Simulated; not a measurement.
# RuHf, a composed functional: a self-consistent calculation at fixed positions

Program: an electronic-structure code (development build), plane waves with its own PAW datasets. The cell matches entry 1523508 of the Crystallography Open Database, at 1.007 times its volume per atom.

## Input

Lengths are in Å, energies in eV and positions fractional. Keys for the starting density, mixing and convergence are left out.

```yaml
crystal:
  lattice:
    - [3.23223, 0.0, 0.0]
    - [0.0, 3.23223, 0.0]
    - [0.0, 0.0, 3.23223]
  atoms:
    - { symbol: Ru, position: [0.5, 0.5, 0.5] }
    - { symbol: Hf, position: [0.0, 0.0, 0.0] }
kpoints:
  mp_grid: { grid: [4, 4, 4], shift: [0, 0, 0] }
magnetization:
  spin_polarized: false
scf:
  occupations: { method: fermi_dirac }
hamiltonian:
  pseudopotentials: { kind: paw }
  xc:
    exchange: pbe
    correlation: pbe
    exx: [{ coeff: 0.193, omega: 0.559 }, { coeff: 0.111 }]
basis:
  ecutwfc: 420
```

## Result

The hybrid ran on the mesh above. Its free energy and density were then corrected to a 6×6×6 mesh, by adding the change that a PBE run showed between the two meshes.

- Free energy: -21602.1690 eV per cell, -10801.0845 eV per atom (its zero depends on the PAW datasets)
- Valence electrons: 42
- k-points at the start of the run: 10
- Spin: not polarised

Electrons near each atom are the smooth valence density's integral over a sphere (radii in Å: Ru 1.40, Hf 1.40). The spheres may overlap, only waves up to 11 Å⁻¹ are summed, and the values aren't ionic charges.

| Atom | Electrons |
|---|---|
| Ru 1 | 15.32 |
| Hf 2 | 24.11 |

Long-wave Fourier components of the smooth valence density, as its integral over the cell times exp(-iG·r), in electrons:

| h k l | d, Å | Re | Im |
|---|---|---|---|
| 0 0 1 | 3.232 | 7.86 | 0.00 |
| 0 1 0 | 3.232 | 7.86 | 0.00 |
| 1 0 0 | 3.232 | 7.86 | 0.00 |
| 0 1 1 | 2.285 | 21.0 | 0.00 |
| 0 1 -1 | 2.285 | 21.0 | 0.00 |
| 1 0 1 | 2.285 | 21.0 | 0.00 |
| 1 0 -1 | 2.285 | 21.0 | 0.00 |
| 1 1 0 | 2.285 | 21.0 | 0.00 |
| 1 -1 0 | 2.285 | 21.0 | 0.00 |
| 1 1 1 | 1.866 | 6.14 | 0.00 |
| 1 1 -1 | 1.866 | 6.14 | 0.00 |
| 1 -1 1 | 1.866 | 6.14 | 0.00 |
| 1 -1 -1 | 1.866 | 6.14 | 0.00 |
| 0 0 2 | 1.616 | 12.7 | 0.00 |

This state isn't known to be the ground state.
